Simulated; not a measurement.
# NaF6P, r2SCAN: a self-consistent calculation at fixed positions

Program: an electronic-structure code (development build), plane waves with its own PAW datasets. The cell is strained, with displaced atoms. It was generated, and needn't be a real material.

## Input

Lengths are in Å, energies in eV and positions fractional. Keys for the starting density, mixing and convergence are left out.

```yaml
crystal:
  lattice:
    - [-0.29707, 3.772757, 3.656931]
    - [3.696285, -0.233599, 3.593461]
    - [3.699006, 3.712008, -0.236321]
  atoms:
    - { symbol: Na, position: [0.496149, 0.508601, 0.493322] }
    - { symbol: F, position: [0.775252, 0.197877, 0.211054] }
    - { symbol: F, position: [0.202035, 0.79172, 0.197913] }
    - { symbol: F, position: [0.182222, 0.797746, 0.803689] }
    - { symbol: F, position: [0.785107, 0.19901, 0.806041] }
    - { symbol: F, position: [0.203866, 0.19871, 0.792766] }
    - { symbol: F, position: [0.811785, 0.804538, 0.176082] }
    - { symbol: P, position: [0.985918, 0.000422, 0.011955] }
kpoints:
  mp_grid: { grid: [4, 4, 4], shift: [0.0, 0.5, 0.0] }
magnetization:
  spin_polarized: false
scf:
  occupations: { method: fermi_dirac, width: 0.0131 }
  lower_state_search: "off"
hamiltonian:
  pseudopotentials: { kind: paw }
  xc: r2scan
basis:
  ecutwfc: 500
```

## Result

- Free energy: -7110.3579 eV per cell, -888.7947 eV per atom (its zero depends on the PAW datasets)
- Energy extrapolated to zero smearing: -7110.3579 eV per cell
- Valence electrons: 56
- k-points at the start of the run: 32
- Spin: not polarised

Electrons near each atom are the smooth valence density's integral over a sphere (radii in Å: Na 1.40, F 0.96, P 1.39). The spheres may overlap, only waves up to 11 Å⁻¹ are summed, and the values aren't ionic charges.

| Atom | Electrons |
|---|---|
| Na 1 | 8.31 |
| F 2 | 6.95 |
| F 3 | 6.94 |
| F 4 | 6.94 |
| F 5 | 6.94 |
| F 6 | 6.92 |
| F 7 | 7.11 |
| P 8 | 14.13 |

Long-wave Fourier components of the smooth valence density, as its integral over the cell times exp(-iG·r), in electrons:

| h k l | d, Å | Re | Im |
|---|---|---|---|
| 1 0 0 | 4.559 | 6.26 | 0.40 |
| 0 0 1 | 4.472 | 7.47 | -0.18 |
| 0 1 0 | 4.457 | 6.78 | 0.52 |
| 1 1 1 | 4.110 | 6.26 | 0.72 |
| 1 0 1 | 3.847 | 23.5 | 1.89 |
| 0 1 1 | 3.828 | 23.5 | 1.35 |
| 1 1 0 | 3.731 | 23.8 | 3.15 |
| 1 -1 0 | 2.828 | 0.53 | -0.95 |
| 1 0 -1 | 2.788 | 1.47 | 0.25 |
| 0 1 -1 | 2.748 | 1.54 | 0.63 |
| 2 1 1 | 2.614 | 0.53 | 1.98 |
| 1 1 2 | 2.612 | 0.90 | 0.85 |
| 1 2 1 | 2.569 | 1.04 | -0.50 |
| 1 -1 -1 | 2.401 | -7.14 | -1.71 |

This state isn't known to be the ground state.
